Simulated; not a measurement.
# LaPd, a composed functional: a self-consistent calculation at fixed positions

Program: an electronic-structure code (development build), plane waves with its own PAW datasets. The cell is a known structure type with other elements put in, at an estimated volume. It was generated, and needn't be a real material.

## Input

Lengths are in Å, energies in eV and positions fractional. Keys for the starting density, mixing and convergence are left out.

```yaml
crystal:
  lattice:
    - [3.256332, 0.0, 0.0]
    - [0.0, 3.256332, 0.0]
    - [0.0, 0.0, 3.905318]
  atoms:
    - { symbol: La, position: [0.0, 0.0, 0.0] }
    - { symbol: Pd, position: [0.5, 0.5, 0.5] }
kpoints:
  mp_grid: { grid: [4, 4, 3], shift: [0, 0, 0] }
magnetization:
  spin_polarized: false
scf:
  occupations: { method: fermi_dirac }
hamiltonian:
  pseudopotentials: { kind: paw }
  xc:
    exchange: pbe
    correlation: pbe
    exx: [{ coeff: 0.346, omega: 0.494 }, { coeff: 0.127 }]
basis:
  ecutwfc: 420
```

## Result

The hybrid ran on the mesh above. Its free energy and density were then corrected to a 6×6×5 mesh, by adding the change that a PBE run showed between the two meshes.

- Free energy: -13232.8202 eV per cell, -6616.4101 eV per atom (its zero depends on the PAW datasets)
- Valence electrons: 29
- k-points at the start of the run: 12
- Spin: not polarised

Electrons near each atom are the smooth valence density's integral over a sphere (radii in Å: La 1.40, Pd 1.40). The spheres may overlap, only waves up to 11 Å⁻¹ are summed, and the values aren't ionic charges.

| Atom | Electrons |
|---|---|
| La 1 | 8.38 |
| Pd 2 | 17.52 |

Long-wave Fourier components of the smooth valence density, as its integral over the cell times exp(-iG·r), in electrons:

| h k l | d, Å | Re | Im |
|---|---|---|---|
| 0 0 1 | 3.905 | -8.12 | 0.00 |
| 0 1 0 | 3.256 | -7.95 | 0.00 |
| 1 0 0 | 3.256 | -7.95 | 0.00 |
| 0 1 1 | 2.501 | 12.6 | 0.00 |
| 0 1 -1 | 2.501 | 12.6 | 0.00 |
| 1 0 1 | 2.501 | 12.6 | 0.00 |
| 1 0 -1 | 2.501 | 12.6 | 0.00 |
| 1 1 0 | 2.303 | 11.2 | 0.00 |
| 1 -1 0 | 2.303 | 11.2 | 0.00 |
| 1 1 1 | 1.984 | -5.88 | 0.00 |
| 1 1 -1 | 1.984 | -5.88 | 0.00 |
| 1 -1 1 | 1.984 | -5.88 | 0.00 |
| 1 -1 -1 | 1.984 | -5.88 | 0.00 |
| 0 0 2 | 1.953 | 8.35 | 0.00 |

This state isn't known to be the ground state.
